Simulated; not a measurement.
# CuO3K, LDA with spin-orbit coupling: a self-consistent calculation at fixed positions

Program: an electronic-structure code (development build), plane waves with its own PAW datasets. The cell is a known structure type with other elements put in, at an estimated volume. It was generated, and needn't be a real material.

## Input

Lengths are in Å, energies in eV and positions fractional. Keys for the starting density, mixing and convergence are left out.

```yaml
crystal:
  lattice:
    - [2.84954925, 1.64518335, 2.37453409]
    - [-2.84954925, 1.64518335, 2.37453409]
    - [0.0, -3.29037676, 2.37453409]
  atoms:
    - { symbol: Cu, position: [0.5, 0.5, 0.5], spin: 1, spin_axis: [0.0, -0.8109, 0.58519] }
    - { symbol: O, position: [0.5442, 0.1072, 0.5442] }
    - { symbol: O, position: [0.5442, 0.5442, 0.1072] }
    - { symbol: O, position: [0.1072, 0.5442, 0.5442] }
    - { symbol: K, position: [0.0093, 0.0093, 0.0093] }
kpoints:
  mp_grid: { grid: [5, 5, 5], shift: [0.5, 0.5, 0.5] }
magnetization:
  noncollinear: true
  spin_orbit: true
scf:
  occupations: { method: fermi_dirac }
hamiltonian:
  pseudopotentials: { kind: paw_fr }
  xc: lda
basis:
  ecutwfc: 420
```

## Result

- Free energy: -9710.6152 eV per cell, -1942.1230 eV per atom (its zero depends on the PAW datasets)
- Energy extrapolated to zero smearing: -9710.5662 eV per cell
- Valence electrons: 46
- k-points at the start of the run: 65
- Spin: spinor wavefunctions, with every site's spin moment under 0.01 μB

Electrons near each atom are the smooth valence density's integral over a sphere (radii in Å: Cu 1.40, O 0.95, K 1.40). The spheres may overlap, only waves up to 11 Å⁻¹ are summed, and the values aren't ionic charges.

| Atom | Electrons |
|---|---|
| Cu 1 | 21.22 |
| O 2 | 5.60 |
| O 3 | 5.60 |
| O 4 | 5.60 |
| K 5 | 7.86 |

Long-wave Fourier components of the smooth valence density, as its integral over the cell times exp(-iG·r), in electrons:

| h k l | d, Å | Re | Im |
|---|---|---|---|
| 0 0 1 | 4.057 | -15.4 | -0.80 |
| 0 1 0 | 4.057 | -15.4 | -0.80 |
| 1 0 0 | 4.057 | -15.4 | -0.80 |
| 0 1 1 | 2.888 | 17.5 | 4.22 |
| 1 0 1 | 2.888 | 17.5 | 4.22 |
| 1 1 0 | 2.888 | 17.5 | 4.22 |
| 1 -1 0 | 2.849 | 15.0 | 0.00 |
| 0 1 -1 | 2.849 | 15.0 | 0.00 |
| 1 0 -1 | 2.849 | 15.0 | 0.00 |
| 1 1 1 | 2.374 | -5.26 | -10.8 |
| 1 -1 1 | 2.332 | 0.38 | -4.28 |
| 1 -1 -1 | 2.332 | 0.38 | 4.28 |
| 1 1 -1 | 2.332 | 0.38 | -4.28 |
| 0 0 2 | 2.029 | 20.0 | -6.46 |

This state isn't known to be the ground state.
